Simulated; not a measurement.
# V4Zr2, HSE06: a self-consistent calculation at fixed positions

Program: an electronic-structure code (development build), plane waves with its own PAW datasets. The cell is strained, with displaced atoms. It was generated, and needn't be a real material.

## Input

Lengths are in Å, energies in eV and positions fractional. Keys for the starting density, mixing and convergence are left out.

```yaml
crystal:
  lattice:
    - [0.025986, 3.728587, 3.725795]
    - [3.726789, 0.025457, 3.726324]
    - [3.726693, 3.729019, 0.025553]
  atoms:
    - { symbol: V, position: [0.683814, 0.634167, 0.593282], spin: 2.0 }
    - { symbol: V, position: [0.135875, 0.633248, 0.619948], spin: 2.0 }
    - { symbol: V, position: [0.605248, 0.581332, 0.162223], spin: 2.0 }
    - { symbol: V, position: [0.668671, 0.113031, 0.604241], spin: 2.0 }
    - { symbol: Zr, position: [0.015015, 0.96893, 0.009017], spin: 0.0 }
    - { symbol: Zr, position: [0.316074, 0.256543, 0.217623], spin: 0.0 }
kpoints:
  mp_grid: { grid: [4, 4, 4], shift: [0, 0, 0] }
magnetization:
  spin_polarized: true
scf:
  occupations: { method: fermi_dirac }
hamiltonian:
  pseudopotentials: { kind: paw }
  xc: hse06
basis:
  ecutwfc: 420
```

## Result

- Free energy: -20015.2684 eV per cell, -3335.8781 eV per atom (its zero depends on the PAW datasets)
- Energy extrapolated to zero smearing: -20015.1790 eV per cell
- Valence electrons: 76
- k-points at the start of the run: 36
- Spin: collinear
- Total spin moment of the cell: about -0.5 μB

Electrons near each atom are the smooth valence density's integral over a sphere (radii in Å: V 1.40, Zr 1.40). The spheres may overlap, only waves up to 11 Å⁻¹ are summed, and the values aren't ionic charges. The spin moments are the program's own, from other spheres that don't overlap.

| Atom | Electrons | Spin moment, μB |
|---|---|---|
| V 1 | 12.37 | -1.63 |
| V 2 | 12.40 | -1.74 |
| V 3 | 12.44 | 1.44 |
| V 4 | 12.41 | 1.64 |
| Zr 5 | 10.05 | -0.07 |
| Zr 6 | 10.07 | 0.01 |

Long-wave Fourier components of the smooth valence density, as its integral over the cell times exp(-iG·r), in electrons:

| h k l | d, Å | Re | Im |
|---|---|---|---|
| 1 1 1 | 4.319 | -2.55 | -7.98 |
| 0 1 0 | 4.279 | -7.15 | 7.01 |
| 0 0 1 | 4.279 | -8.98 | 1.63 |
| 1 0 0 | 4.279 | -5.67 | 8.65 |
| 1 0 1 | 3.716 | -1.53 | 0.62 |
| 0 1 1 | 3.714 | -1.20 | -0.29 |
| 1 1 0 | 3.713 | 3.56 | 5.39 |
| 1 1 2 | 2.636 | 10.0 | 0.50 |
| 2 1 1 | 2.635 | 9.42 | 1.73 |
| 1 2 1 | 2.635 | 9.18 | 3.93 |
| 0 1 -1 | 2.618 | 10.2 | -5.74 |
| 1 -1 0 | 2.618 | 9.30 | -3.95 |
| 1 0 -1 | 2.617 | 7.71 | -11.8 |
| 2 1 2 | 2.250 | 9.82 | -13.9 |

This state isn't known to be the ground state.
